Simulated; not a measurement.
# Ho4S8, a composed functional +U: a self-consistent calculation at fixed positions

Program: an electronic-structure code (development build), plane waves with its own PAW datasets. The cell is a known structure type with other elements put in, at an estimated volume. It was generated, and needn't be a real material.

## Input

Lengths are in Å, energies in eV and positions fractional. Keys for the starting density, mixing and convergence are left out.

```yaml
crystal:
  lattice:
    - [8.478408, 0.0, 0.0]
    - [0.0, 7.118345, 0.0]
    - [0.0, 0.0, 4.13444]
  atoms:
    - { symbol: Ho, position: [0.125, 0.25, 0.25] }
    - { symbol: Ho, position: [0.875, 0.75, 0.75] }
    - { symbol: Ho, position: [0.625, 0.25, 0.75] }
    - { symbol: Ho, position: [0.375, 0.75, 0.25] }
    - { symbol: S, position: [0.07, 0.88, 0.25] }
    - { symbol: S, position: [0.93, 0.12, 0.75] }
    - { symbol: S, position: [0.57, 0.62, 0.75] }
    - { symbol: S, position: [0.43, 0.38, 0.25] }
    - { symbol: S, position: [0.82, 0.47, 0.25] }
    - { symbol: S, position: [0.18, 0.53, 0.75] }
    - { symbol: S, position: [0.32, 0.03, 0.75] }
    - { symbol: S, position: [0.68, 0.97, 0.25] }
kpoints:
  mp_grid: { grid: [2, 3, 4], shift: [0.0, 0.0, 0.5] }
magnetization:
  spin_polarized: false
scf:
  occupations: { method: gaussian, width: 0.0143 }
hamiltonian:
  pseudopotentials: { kind: paw }
  xc:
    exchange: { pbe: { weight: 1.0, kappa: 0.841, mu: 0.2393 } }
    correlation: pbesol
  hubbard:
    projectors: all-electron-ortho-atomic
    sites: [{ species: Ho, l: f, u: 4.67, j: 0.46 }]
basis:
  ecutwfc: 420
```

## Result

- Free energy: -52700.6954 eV per cell, -4391.7246 eV per atom (its zero depends on the PAW datasets)
- Energy extrapolated to zero smearing: -52700.6946 eV per cell
- Valence electrons: 132
- k-points at the start of the run: 8
- Spin: not polarised

Electrons near each atom are the smooth valence density's integral over a sphere (radii in Å: Ho 1.40, S 1.32). The spheres may overlap, only waves up to 11 Å⁻¹ are summed, and the values aren't ionic charges.

| Atom | Electrons |
|---|---|
| Ho 1 | 18.84 |
| Ho 2 | 18.84 |
| Ho 3 | 18.84 |
| Ho 4 | 18.84 |
| S 5 | 5.30 |
| S 6 | 5.30 |
| S 7 | 5.30 |
| S 8 | 5.30 |
| S 9 | 5.22 |
| S 10 | 5.22 |
| S 11 | 5.22 |
| S 12 | 5.22 |

Eigenvalues of the Hubbard occupation matrices (for one spin):

- Ho 1 4f: 0.03 0.17 0.99 1.00 1.00 1.00 1.00
- Ho 2 4f: 0.03 0.17 0.99 1.00 1.00 1.00 1.00
- Ho 3 4f: 0.03 0.17 0.99 1.00 1.00 1.00 1.00
- Ho 4 4f: 0.03 0.17 0.99 1.00 1.00 1.00 1.00

Long-wave Fourier components of the smooth valence density, as its integral over the cell times exp(-iG·r), in electrons:

| h k l | d, Å | Re | Im |
|---|---|---|---|
| 1 1 0 | 5.452 | 4.52 | 0.00 |
| 1 -1 0 | 5.452 | 4.52 | 0.00 |
| 2 0 0 | 4.239 | -0.07 | 0.00 |
| 1 0 1 | 3.716 | -36.4 | 0.00 |
| 1 0 -1 | 3.716 | 36.4 | 0.00 |
| 2 1 0 | 3.642 | -51.3 | 0.00 |
| 2 -1 0 | 3.642 | 51.3 | 0.00 |
| 0 2 0 | 3.559 | -46.4 | 0.00 |
| 1 1 1 | 3.294 | -33.8 | 0.00 |
| 1 1 -1 | 3.294 | 33.8 | 0.00 |
| 1 -1 1 | 3.294 | 33.8 | 0.00 |
| 1 -1 -1 | 3.294 | -33.8 | 0.00 |
| 1 2 0 | 3.282 | 1.05 | 0.00 |
| 1 -2 0 | 3.282 | -1.05 | 0.00 |

This state isn't known to be the ground state.
